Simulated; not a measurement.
# Ni2C2O6, a composed functional: a self-consistent calculation at fixed positions

Program: an electronic-structure code (development build), plane waves with its own PAW datasets. The cell is strained, with displaced atoms. It was generated, and needn't be a real material.

## Input

Lengths are in Å, energies in eV and positions fractional. Keys for the starting density, mixing and convergence are left out.

```yaml
crystal:
  lattice:
    - [4.604737, 0.087331, -0.04707]
    - [-2.226737, 3.970689, -0.056206]
    - [-2.32729, 1.196383, 4.910275]
  atoms:
    - { symbol: Ni, position: [0.006285, 0.007807, 0.011173] }
    - { symbol: Ni, position: [0.50547, 0.511657, 0.499257] }
    - { symbol: C, position: [0.245037, 0.749218, 0.750903] }
    - { symbol: C, position: [0.739271, 0.269891, 0.236913] }
    - { symbol: O, position: [0.99479, 0.46475, 0.769822] }
    - { symbol: O, position: [0.541916, 0.758581, 0.755162] }
    - { symbol: O, position: [0.258213, 0.020181, 0.759461] }
    - { symbol: O, position: [0.019711, 0.538482, 0.243802] }
    - { symbol: O, position: [0.486067, 0.27926, 0.260922] }
    - { symbol: O, position: [0.737389, 0.964415, 0.242207] }
kpoints:
  mp_grid: { grid: [5, 5, 4], shift: [0.0, 0.0, 0.5] }
magnetization:
  spin_polarized: false
scf:
  occupations: { method: fermi_dirac }
  lower_state_search: "off"
hamiltonian:
  pseudopotentials: { kind: paw }
  xc: { exchange: r2scan, correlation: pbesol }
basis:
  ecutwfc: 500
```

## Result

- Free energy: -15618.9274 eV per cell, -1561.8927 eV per atom (its zero depends on the PAW datasets)
- Energy extrapolated to zero smearing: -15618.7917 eV per cell
- Valence electrons: 80
- k-points at the start of the run: 50
- Spin: not polarised

Electrons near each atom are the smooth valence density's integral over a sphere (radii in Å: Ni 1.38, C 1.06, O 0.95). The spheres may overlap, only waves up to 11 Å⁻¹ are summed, and the values aren't ionic charges.

| Atom | Electrons |
|---|---|
| Ni 1 | 17.59 |
| Ni 2 | 17.53 |
| C 3 | 6.09 |
| C 4 | 5.75 |
| O 5 | 6.04 |
| O 6 | 5.95 |
| O 7 | 6.09 |
| O 8 | 6.00 |
| O 9 | 6.08 |
| O 10 | 5.88 |

Long-wave Fourier components of the smooth valence density, as the integral over the cell of the density times exp(-iG·r), in electrons:

| h k l | d, Å | Re | Im |
|---|---|---|---|
| 0 0 1 | 4.910 | 1.48 | -1.16 |
| 0 1 0 | 3.908 | -0.84 | 1.07 |
| 1 0 0 | 3.875 | -0.60 | 0.34 |
| 1 -1 -1 | 3.793 | 0.61 | 1.77 |
| 1 0 -1 | 3.610 | 18.0 | -0.42 |
| 1 -1 0 | 3.470 | 18.0 | 0.60 |
| 0 1 1 | 3.465 | 18.1 | -0.93 |
| 0 1 -1 | 2.767 | 34.2 | -1.80 |
| 1 -1 -2 | 2.683 | 33.0 | 2.60 |
| 1 0 1 | 2.678 | 35.8 | -1.25 |
| 0 0 2 | 2.455 | -1.64 | -0.33 |
| 1 0 -2 | 2.427 | -0.54 | 1.60 |
| 1 -1 1 | 2.360 | -1.91 | -1.33 |
| 1 1 0 | 2.350 | 16.8 | -1.94 |

This state isn't known to be the ground state. Spin polarisation was switched off, and a magnetic state may lie much lower.
